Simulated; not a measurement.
# Cr4Cl4O12, PBE +U: a self-consistent calculation at fixed positions

Program: an electronic-structure code (development build), plane waves with its own PAW datasets. The cell is a known structure type with other elements put in, at an estimated volume. It was generated, and needn't be a real material.

## Input

Lengths are in Å, energies in eV and positions fractional. Keys for the starting density, mixing and convergence are left out.

```yaml
crystal:
  lattice:
    - [2.63886228, 4.57064503, 0.0]
    - [7.91658685, -4.57064503, 0.0]
    - [-2.63886228, 1.52354402, 5.62101652]
  atoms:
    - { symbol: Cr, position: [0.0, 0.0, 0.0], spin: 3.0 }
    - { symbol: Cr, position: [0.5, 0.5, 0.0], spin: -3.0 }
    - { symbol: Cr, position: [0.0, 0.5, 0.5], spin: 3.0 }
    - { symbol: Cr, position: [0.5, 0.0, 0.5], spin: -3.0 }
    - { symbol: Cl, position: [0.0, 0.25, 0.75] }
    - { symbol: Cl, position: [0.5, 0.75, 0.75] }
    - { symbol: Cl, position: [0.0, 0.75, 0.25] }
    - { symbol: Cl, position: [0.5, 0.25, 0.25] }
    - { symbol: O, position: [0.2201, 0.75, 0.75] }
    - { symbol: O, position: [0.7201, 0.25, 0.75] }
    - { symbol: O, position: [0.13995, 0.38995, 0.75] }
    - { symbol: O, position: [0.63995, 0.88995, 0.75] }
    - { symbol: O, position: [0.13995, 0.11005, 0.75] }
    - { symbol: O, position: [0.63995, 0.61005, 0.75] }
    - { symbol: O, position: [0.2799, 0.75, 0.25] }
    - { symbol: O, position: [0.7799, 0.25, 0.25] }
    - { symbol: O, position: [0.36005, 0.11005, 0.25] }
    - { symbol: O, position: [0.86005, 0.61005, 0.25] }
    - { symbol: O, position: [0.36005, 0.38995, 0.25] }
    - { symbol: O, position: [0.86005, 0.88995, 0.25] }
kpoints:
  mp_grid: { grid: [4, 3, 3], shift: [0.0, 0.5, 0.0] }
magnetization:
  spin_polarized: true
scf:
  occupations: { method: fermi_dirac, width: 0.0131 }
hamiltonian:
  pseudopotentials: { kind: paw }
  xc: pbe
  hubbard:
    projectors: all-electron-ortho-atomic
    sites: [{ species: Cr, l: d, u: 4.96, j: 0.41 }]
basis:
  ecutwfc: 420
```

## Result

- Free energy: -24591.4867 eV per cell, -1229.5743 eV per atom (its zero depends on the PAW datasets)
- Energy extrapolated to zero smearing: -24591.4856 eV per cell
- Valence electrons: 156
- k-points at the start of the run: 15
- Spin: collinear
- Total spin moment of the cell: about 0.0 μB

Electrons near each atom are the smooth valence density's integral over a sphere (radii in Å: Cr 1.40, Cl 1.28, O 0.95). The spheres may overlap, only waves up to 11 Å⁻¹ are summed, and the values aren't ionic charges. The spin moments are the program's own, from other spheres that don't overlap.

| Atom | Electrons | Spin moment, μB |
|---|---|---|
| Cr 1 | 12.79 | 3.79 |
| Cr 2 | 12.79 | -3.79 |
| Cr 3 | 12.79 | 3.79 |
| Cr 4 | 12.79 | -3.79 |
| Cl 5 | 9.32 | 0.09 |
| Cl 6 | 9.32 | -0.09 |
| Cl 7 | 9.32 | 0.09 |
| Cl 8 | 9.32 | -0.09 |
| O 9 | 5.90 | -0.14 |
| O 10 | 5.90 | 0.14 |
| O 11 | 5.90 | 0.12 |
| O 12 | 5.90 | -0.12 |
| O 13 | 5.90 | 0.12 |
| O 14 | 5.90 | -0.12 |
| O 15 | 5.90 | 0.14 |
| O 16 | 5.90 | -0.14 |
| O 17 | 5.90 | -0.12 |
| O 18 | 5.90 | 0.12 |
| O 19 | 5.90 | -0.12 |
| O 20 | 5.90 | 0.12 |

Long-wave Fourier components of the smooth valence density, as its integral over the cell times exp(-iG·r), in electrons:

| h k l | d, Å | Re | Im |
|---|---|---|---|
| 0 2 0 | 4.018 | 13.1 | 0.00 |
| 1 1 -1 | 4.018 | 13.1 | 0.00 |
| 1 -1 1 | 4.018 | 13.1 | 0.00 |
| 1 1 1 | 3.099 | 62.8 | 0.00 |
| 1 -1 -1 | 3.099 | 62.8 | 0.00 |
| 0 2 -2 | 3.099 | 62.9 | 0.00 |
| 0 0 2 | 2.811 | -25.1 | 0.00 |
| 1 1 -2 | 2.714 | 0.04 | 0.00 |
| 1 -1 2 | 2.714 | -0.04 | 0.00 |
| 2 0 0 | 2.639 | 24.5 | 0.00 |
| 1 -3 1 | 2.639 | 24.5 | 0.00 |
| 1 3 -1 | 2.639 | 24.5 | 0.00 |
| 1 3 0 | 2.389 | -34.6 | 0.00 |
| 1 -3 0 | 2.389 | 34.6 | 0.00 |

This state isn't known to be the ground state.
